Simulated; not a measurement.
# Ga4Cu2Si, PBE: a self-consistent calculation at fixed positions

Program: an electronic-structure code (development build), plane waves with its own PAW datasets. The cell is a crystal's, with a point defect. It was generated, and needn't be a real material.

## Input

Lengths are in Å, energies in eV and positions fractional. Keys for the starting density, mixing and convergence are left out.

```yaml
crystal:
  lattice:
    - [6.121262, -0.084247, -0.073374]
    - [-0.042123, 3.098321, 0.034438]
    - [-0.075695, 0.071054, 6.184937]
  atoms:
    - { symbol: Ga, position: [0.246103, 0.510019, 0.286949] }
    - { symbol: Ga, position: [0.736116, 0.533765, 0.31061] }
    - { symbol: Ga, position: [0.254832, 0.492824, 0.728489] }
    - { symbol: Ga, position: [0.750904, 0.545281, 0.720166] }
    - { symbol: Cu, position: [0.003771, 0.042599, 0.989399] }
    - { symbol: Cu, position: [0.465199, 0.008517, 0.010413] }
    - { symbol: Si, position: [0.452595, 0.965748, 0.499906] }
kpoints:
  mp_grid: { grid: [3, 6, 3], shift: [0.0, 0.0, 0.5] }
magnetization:
  spin_polarized: false
scf:
  occupations: { method: fermi_dirac }
  lower_state_search: "off"
hamiltonian:
  pseudopotentials: { kind: paw }
  xc: pbe
basis:
  ecutwfc: 420
```

## Result

- Free energy: -29016.2035 eV per cell, -4145.1719 eV per atom (its zero depends on the PAW datasets)
- Energy extrapolated to zero smearing: -29016.1575 eV per cell
- Valence electrons: 94
- k-points at the start of the run: 28
- Spin: not polarised

Electrons near each atom are the smooth valence density's integral over a sphere (radii in Å: Ga 1.40, Cu 1.40, Si 1.40). The spheres may overlap, only waves up to 11 Å⁻¹ are summed, and the values aren't ionic charges.

| Atom | Electrons |
|---|---|
| Ga 1 | 12.19 |
| Ga 2 | 11.97 |
| Ga 3 | 12.20 |
| Ga 4 | 11.98 |
| Cu 5 | 18.28 |
| Cu 6 | 18.38 |
| Si 7 | 3.70 |

Long-wave Fourier components of the smooth valence density, as its integral over the cell times exp(-iG·r), in electrons:

| h k l | d, Å | Re | Im |
|---|---|---|---|
| 0 0 1 | 6.183 | 21.5 | 0.86 |
| 1 0 0 | 6.118 | -3.45 | -5.18 |
| 1 0 -1 | 4.401 | 3.48 | -7.91 |
| 1 0 1 | 4.298 | 2.14 | -2.86 |
| 0 1 0 | 3.097 | -6.15 | 0.26 |
| 0 0 2 | 3.091 | -1.90 | 4.72 |
| 2 0 0 | 3.059 | -7.62 | 4.85 |
| 0 1 1 | 2.794 | 35.0 | -6.36 |
| 1 -1 0 | 2.794 | 4.14 | 0.22 |
| 1 0 -2 | 2.786 | 1.65 | -5.10 |
| 2 0 -1 | 2.768 | 35.9 | 5.96 |
| 0 1 -1 | 2.745 | 33.9 | -5.35 |
| 1 1 0 | 2.734 | -4.34 | -6.31 |
| 1 0 2 | 2.733 | -1.42 | 1.49 |

This state isn't known to be the ground state.
